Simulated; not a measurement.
# Sm3Pd3Hg3, PBE: a self-consistent calculation at fixed positions

Program: an electronic-structure code (development build), plane waves with its own PAW datasets. The cell is disordered. It was generated, and needn't be a real material.

## Input

Lengths are in Å, energies in eV and positions fractional. Keys for the starting density, mixing and convergence are left out.

```yaml
crystal:
  lattice:
    - [6.850603, -0.491881, -0.773431]
    - [-1.337318, 6.273103, -0.113625]
    - [0.724427, -0.426523, 5.246004]
  atoms:
    - { symbol: Sm, position: [0.621522, 0.396704, 0.782845] }
    - { symbol: Sm, position: [0.096969, 0.772007, 0.950639] }
    - { symbol: Sm, position: [0.016509, 0.078871, 0.513094] }
    - { symbol: Pd, position: [0.458947, 0.913022, 0.601913] }
    - { symbol: Pd, position: [0.511694, 0.766987, 0.111261] }
    - { symbol: Pd, position: [0.681948, 0.190166, 0.246778] }
    - { symbol: Hg, position: [0.083414, 0.313966, 0.046417] }
    - { symbol: Hg, position: [0.778519, 0.620725, 0.329666] }
    - { symbol: Hg, position: [0.326437, 0.493349, 0.434327] }
kpoints:
  mp_grid: { grid: [3, 3, 4], shift: [0.0, 0.0, 0.5] }
magnetization:
  spin_polarized: false
scf:
  occupations: { method: fermi_dirac }
  lower_state_search: "off"
hamiltonian:
  pseudopotentials: { kind: paw }
  xc: pbe
basis:
  ecutwfc: 420
```

## Result

- Free energy: -87080.3511 eV per cell, -9675.5946 eV per atom (its zero depends on the PAW datasets)
- Energy extrapolated to zero smearing: -87079.0994 eV per cell
- Valence electrons: 162
- k-points at the start of the run: 18
- Spin: not polarised

Electrons near each atom are the smooth valence density's integral over a sphere (radii in Å: Sm 1.40, Pd 1.40, Hg 1.40). The spheres may overlap, only waves up to 11 Å⁻¹ are summed, and the values aren't ionic charges.

| Atom | Electrons |
|---|---|
| Sm 1 | 13.70 |
| Sm 2 | 13.71 |
| Sm 3 | 13.74 |
| Pd 4 | 17.19 |
| Pd 5 | 17.30 |
| Pd 6 | 17.25 |
| Hg 7 | 18.73 |
| Hg 8 | 18.80 |
| Hg 9 | 18.77 |

Long-wave Fourier components of the smooth valence density, as its integral over the cell times exp(-iG·r), in electrons:

| h k l | d, Å | Re | Im |
|---|---|---|---|
| 1 0 0 | 6.647 | -13.6 | 4.90 |
| 0 1 0 | 6.124 | -13.0 | 3.35 |
| 1 -1 0 | 5.278 | -3.19 | 17.6 |
| 0 0 1 | 5.272 | -5.67 | -25.5 |
| 0 1 -1 | 4.258 | -5.02 | -10.4 |
| 1 0 -1 | 4.138 | -1.92 | -0.65 |
| 1 0 1 | 4.122 | 29.9 | -2.30 |
| 1 1 0 | 3.994 | 6.67 | -17.5 |
| 1 -1 1 | 3.934 | 4.05 | -3.03 |
| 0 1 1 | 3.776 | -4.57 | 11.7 |
| 1 -1 -1 | 3.555 | -28.3 | 4.03 |
| 2 -1 0 | 3.326 | 51.9 | -13.3 |
| 2 0 0 | 3.323 | 14.4 | -21.2 |
| 1 1 -1 | 3.315 | -6.11 | -15.2 |

This state isn't known to be the ground state.
